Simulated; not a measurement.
# Ba2CuO3, PBE: a self-consistent calculation at fixed positions

Program: an electronic-structure code (development build), plane waves with its own PAW datasets. The cell is a known structure type with other elements put in, at an estimated volume. It was generated, and needn't be a real material.

## Input

Lengths are in Å, energies in eV and positions fractional. Keys for the starting density, mixing and convergence are left out.

```yaml
crystal:
  lattice:
    - [0.0, 0.0, 3.874804]
    - [0.0, -4.121058, 0.0]
    - [6.734596, 2.060529, -1.937402]
  atoms:
    - { symbol: Ba, position: [0.3539, 0.3539, 0.7078] }
    - { symbol: Ba, position: [0.6461, 0.6461, 0.2922] }
    - { symbol: Cu, position: [0.0, 0.0, 0.0], spin: 1.0 }
    - { symbol: O, position: [0.0, 0.5, 0.0] }
    - { symbol: O, position: [0.1519, 0.1519, 0.3038] }
    - { symbol: O, position: [0.8481, 0.8481, 0.6962] }
kpoints:
  mp_grid: { grid: [5, 5, 3], shift: [0.0, 0.0, 0.0] }
magnetization:
  spin_polarized: true
scf:
  occupations: { method: methfessel_paxton, width: 0.0199 }
hamiltonian:
  pseudopotentials: { kind: paw }
  xc: pbe
basis:
  ecutwfc: 420
```

## Result

- Free energy: -20230.8187 eV per cell, -3371.8031 eV per atom (its zero depends on the PAW datasets)
- Energy extrapolated to zero smearing: -20230.8187 eV per cell
- Valence electrons: 57
- k-points at the start of the run: 38
- Spin: collinear
- Total spin moment of the cell: about 0.2 μB

Electrons near each atom are the smooth valence density's integral over a sphere (radii in Å: Ba 1.40, Cu 1.40, O 0.95). The spheres may overlap, only waves up to 11 Å⁻¹ are summed, and the values aren't ionic charges. The spin moments are the program's own, from other spheres that don't overlap.

| Atom | Electrons | Spin moment, μB |
|---|---|---|
| Ba 1 | 7.38 | 0.00 |
| Ba 2 | 7.38 | 0.00 |
| Cu 3 | 18.63 | 0.11 |
| O 4 | 5.59 | 0.04 |
| O 5 | 5.57 | 0.02 |
| O 6 | 5.57 | 0.02 |

Long-wave Fourier components of the smooth valence density, as its integral over the cell times exp(-iG·r), in electrons:

| h k l | d, Å | Re | Im |
|---|---|---|---|
| 0 0 1 | 6.735 | 15.6 | 0.00 |
| 0 1 0 | 3.941 | 10.5 | 0.00 |
| 0 1 -1 | 3.941 | 10.5 | 0.00 |
| 1 0 0 | 3.724 | 20.9 | 0.00 |
| 1 0 -1 | 3.724 | 20.9 | 0.00 |
| 0 0 2 | 3.367 | 4.99 | 0.00 |
| 0 1 1 | 3.036 | 7.65 | 0.00 |
| 0 1 -2 | 3.036 | 7.65 | 0.00 |
| 1 0 1 | 2.933 | 16.3 | 0.00 |
| 1 0 -2 | 2.933 | 16.3 | 0.00 |
| 1 1 -1 | 2.823 | 24.6 | 0.00 |
| 1 -1 0 | 2.823 | 24.6 | 0.00 |
| 1 1 0 | 2.603 | 5.35 | 0.00 |
| 1 1 -2 | 2.603 | 5.35 | 0.00 |

This state isn't known to be the ground state.
